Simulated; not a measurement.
# Pt6Eu2P2, PBE: a self-consistent calculation at fixed positions

Program: an electronic-structure code (development build), plane waves with its own PAW datasets. The cell is strained, with displaced atoms. It was generated, and needn't be a real material.

## Input

Lengths are in Å, energies in eV and positions fractional. Keys for the starting density, mixing and convergence are left out.

```yaml
crystal:
  lattice:
    - [5.528874, 0.069751, -0.069614]
    - [0.069751, 5.772039, -0.021635]
    - [-0.065692, -0.020416, 5.380179]
  atoms:
    - { symbol: Pt, position: [0.042064, 0.523366, 0.173286] }
    - { symbol: Pt, position: [0.485689, 0.938075, 0.863594] }
    - { symbol: Pt, position: [0.25894, 0.246617, 0.481468] }
    - { symbol: Pt, position: [0.251785, 0.737149, 0.494703] }
    - { symbol: Pt, position: [0.765557, 0.738094, 0.491012] }
    - { symbol: Pt, position: [0.770507, 0.222759, 0.486073] }
    - { symbol: Eu, position: [0.962916, 0.992466, 0.008089] }
    - { symbol: Eu, position: [0.499184, 0.513694, 0.988286] }
    - { symbol: P, position: [0.020877, 0.521342, 0.745429] }
    - { symbol: P, position: [0.530266, 0.031039, 0.237461] }
kpoints:
  mp_grid: { grid: [3, 3, 4], shift: [0.5, 0.0, 0.0] }
magnetization:
  spin_polarized: false
scf:
  occupations: { method: fermi_dirac }
  lower_state_search: "off"
hamiltonian:
  pseudopotentials: { kind: paw }
  xc: pbe
basis:
  ecutwfc: 420
```

## Result

- Free energy: -94176.0757 eV per cell, -9417.6076 eV per atom (its zero depends on the PAW datasets)
- Energy extrapolated to zero smearing: -94175.2356 eV per cell
- Valence electrons: 152
- k-points at the start of the run: 19
- Spin: not polarised

Electrons near each atom are the smooth valence density's integral over a sphere (radii in Å: Pt 1.40, Eu 1.40, P 1.39). The spheres may overlap, only waves up to 11 Å⁻¹ are summed, and the values aren't ionic charges.

| Atom | Electrons |
|---|---|
| Pt 1 | 17.48 |
| Pt 2 | 17.49 |
| Pt 3 | 17.17 |
| Pt 4 | 17.33 |
| Pt 5 | 17.24 |
| Pt 6 | 17.19 |
| Eu 7 | 14.88 |
| Eu 8 | 14.95 |
| P 9 | 5.32 |
| P 10 | 5.81 |

Long-wave Fourier components of the smooth valence density, as its integral over the cell times exp(-iG·r), in electrons:

| h k l | d, Å | Re | Im |
|---|---|---|---|
| 0 1 0 | 5.771 | -0.42 | 10.0 |
| 1 0 0 | 5.526 | 1.62 | -2.20 |
| 0 0 1 | 5.379 | -15.9 | -6.15 |
| 1 1 0 | 4.041 | -6.08 | 5.68 |
| 0 1 -1 | 3.949 | 6.38 | -8.33 |
| 1 -1 0 | 3.943 | -7.45 | 10.6 |
| 0 1 1 | 3.921 | -2.76 | 19.5 |
| 1 0 -1 | 3.903 | -4.15 | 18.0 |
| 1 0 1 | 3.808 | -6.52 | -16.9 |
| 1 1 -1 | 3.267 | -0.68 | -3.68 |
| 1 -1 -1 | 3.200 | 8.19 | 2.74 |
| 1 1 1 | 3.196 | 16.6 | 1.13 |
| 1 -1 1 | 3.161 | 5.68 | 5.54 |
| 0 2 0 | 2.885 | -2.12 | -4.74 |

This state isn't known to be the ground state.
